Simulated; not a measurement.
# Cu2F8Na4, RPBE +U: a self-consistent calculation at fixed positions

Program: an electronic-structure code (development build), plane waves with its own PAW datasets. The cell is strained, with displaced atoms. It was generated, and needn't be a real material.

## Input

Lengths are in Å, energies in eV and positions fractional. Keys for the starting density, mixing and convergence are left out.

```yaml
crystal:
  lattice:
    - [3.243308, -0.002886, -0.019298]
    - [-0.008278, 9.19843, -0.036209]
    - [-0.275161, -0.021451, 5.584179]
  atoms:
    - { symbol: Cu, position: [0.013856, 0.012889, 0.995923] }
    - { symbol: Cu, position: [0.013972, 0.490415, 0.478246] }
    - { symbol: F, position: [0.544363, 0.467434, 0.274275] }
    - { symbol: F, position: [0.470152, 0.964572, 0.243147] }
    - { symbol: F, position: [0.341354, 0.559313, 0.71197] }
    - { symbol: F, position: [0.655617, 0.045556, 0.758357] }
    - { symbol: Na, position: [0.425702, 0.203697, 0.429614] }
    - { symbol: Na, position: [0.431588, 0.679076, 0.113494] }
    - { symbol: Na, position: [0.431832, 0.795975, 0.602627] }
    - { symbol: Na, position: [0.500924, 0.282328, 0.935934] }
    - { symbol: F, position: [0.967509, 0.194454, 0.11162] }
    - { symbol: F, position: [0.993221, 0.697997, 0.315075] }
    - { symbol: F, position: [0.957327, 0.793839, 0.849918] }
    - { symbol: F, position: [0.063449, 0.313113, 0.592113] }
kpoints:
  mp_grid: { grid: [6, 2, 3], shift: [0.0, 0.0, 0.0] }
magnetization:
  spin_polarized: false
scf:
  occupations: { method: fermi_dirac }
  lower_state_search: "off"
hamiltonian:
  pseudopotentials: { kind: paw }
  xc: rpbe
  hubbard: { projectors: atomic, sites: [{ species: Cu, l: d, u_eff: 5.36 }] }
basis:
  ecutwfc: 420
```

## Result

- Free energy: -25703.2194 eV per cell, -1835.9442 eV per atom (its zero depends on the PAW datasets)
- Energy extrapolated to zero smearing: -25703.0870 eV per cell
- Valence electrons: 130
- k-points at the start of the run: 20
- Spin: not polarised

Electrons near each atom are the smooth valence density's integral over a sphere (radii in Å: Cu 1.40, F 0.96, Na 1.40). The spheres may overlap, only waves up to 11 Å⁻¹ are summed, and the values aren't ionic charges.

| Atom | Electrons |
|---|---|
| Cu 1 | 19.36 |
| Cu 2 | 19.77 |
| F 3 | 6.76 |
| F 4 | 6.68 |
| F 5 | 6.75 |
| F 6 | 6.77 |
| Na 7 | 8.84 |
| Na 8 | 8.90 |
| Na 9 | 8.53 |
| Na 10 | 8.62 |
| F 11 | 6.81 |
| F 12 | 6.75 |
| F 13 | 6.71 |
| F 14 | 6.83 |

Eigenvalues of the Hubbard occupation matrices (for one spin):

- Cu 1 3d: 0.78 0.99 1.00 1.00 1.00
- Cu 2 3d: 0.76 0.99 1.00 1.00 1.00

Long-wave Fourier components of the smooth valence density, as the integral over the cell of the density times exp(-iG·r), in electrons:

| h k l | d, Å | Re | Im |
|---|---|---|---|
| 0 1 0 | 9.198 | -0.99 | -2.07 |
| 0 0 1 | 5.582 | -1.22 | -4.13 |
| 0 1 -1 | 4.789 | 34.8 | -5.52 |
| 0 1 1 | 4.756 | 33.5 | 5.39 |
| 0 2 0 | 4.599 | 9.96 | -6.26 |
| 0 2 -1 | 3.563 | 5.32 | -5.21 |
| 0 2 1 | 3.536 | -8.67 | -11.2 |
| 1 0 0 | 3.238 | 8.93 | -10.2 |
| 0 3 0 | 3.066 | 1.85 | -3.25 |
| 1 -1 0 | 3.057 | -3.33 | 8.20 |
| 1 1 0 | 3.053 | 2.92 | 6.54 |
| 1 0 -1 | 2.871 | 1.80 | 5.33 |
| 0 0 2 | 2.791 | 16.2 | -0.39 |
| 1 1 -1 | 2.742 | 49.8 | -0.95 |

This state isn't known to be the ground state.
